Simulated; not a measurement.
# In2ZnTe4, a composed functional: a self-consistent calculation at fixed positions

Program: an electronic-structure code (development build), plane waves with its own PAW datasets. The cell matches entry 1537378 of the Crystallography Open Database, at 1.025 times its volume per atom.

## Input

Lengths are in Å, energies in eV and positions fractional. Keys for the starting density, mixing and convergence are left out.

```yaml
crystal:
  lattice:
    - [0.0, 6.171978, 0.0]
    - [6.171978, 0.0, 0.0]
    - [3.085989, 3.085989, -6.169961]
  atoms:
    - { symbol: In, position: [0.5, 0.5, 0.0] }
    - { symbol: In, position: [0.75, 0.25, 0.5] }
    - { symbol: Zn, position: [0.0, 0.0, 0.0] }
    - { symbol: Te, position: [0.375, 0.375, 0.75] }
    - { symbol: Te, position: [0.625, 0.125, 0.25] }
    - { symbol: Te, position: [0.875, 0.875, 0.75] }
    - { symbol: Te, position: [0.125, 0.625, 0.25] }
kpoints:
  mp_grid: { grid: [3, 3, 3], shift: [0.0, 0.0, 0.0] }
magnetization:
  spin_polarized: false
scf:
  occupations: { method: fermi_dirac }
  lower_state_search: "off"
hamiltonian:
  pseudopotentials: { kind: paw }
  xc: { exchange: { rpw86: 0.9, slater: 0.1 }, correlation: vwn5 }
basis:
  ecutwfc: 420
```

## Result

- Free energy: -42986.7347 eV per cell, -6140.9621 eV per atom (its zero depends on the PAW datasets)
- Energy extrapolated to zero smearing: -42986.7343 eV per cell
- Valence electrons: 102
- k-points at the start of the run: 6
- Spin: not polarised

Electrons near each atom are the smooth valence density's integral over a sphere (radii in Å: In 1.40, Zn 1.40, Te 1.40). The spheres may overlap, only waves up to 11 Å⁻¹ are summed, and the values aren't ionic charges.

| Atom | Electrons |
|---|---|
| In 1 | 11.68 |
| In 2 | 11.70 |
| Zn 3 | 11.24 |
| Te 4 | 14.25 |
| Te 5 | 14.25 |
| Te 6 | 14.25 |
| Te 7 | 14.25 |

Long-wave Fourier components of the smooth valence density, as its integral over the cell times exp(-iG·r), in electrons:

| h k l | d, Å | Re | Im |
|---|---|---|---|
| 0 0 1 | 6.170 | 10.8 | 0.00 |
| 0 1 0 | 5.520 | -0.13 | -10.6 |
| 0 1 1 | 5.520 | -0.13 | 10.6 |
| 1 0 0 | 5.520 | -0.13 | 10.6 |
| 1 0 1 | 5.520 | -0.13 | -10.6 |
| 1 1 1 | 4.364 | 9.72 | 0.00 |
| 1 -1 0 | 4.364 | 9.72 | 0.00 |
| 1 1 0 | 3.563 | 26.5 | 43.2 |
| 1 1 2 | 3.563 | 26.5 | -43.2 |
| 1 -1 1 | 3.563 | 26.5 | 43.2 |
| 1 -1 -1 | 3.563 | 26.5 | -43.2 |
| 0 1 2 | 3.423 | 0.66 | -8.24 |
| 0 1 -1 | 3.423 | 0.66 | 8.24 |
| 1 0 2 | 3.423 | 0.66 | 8.24 |

This state isn't known to be the ground state.
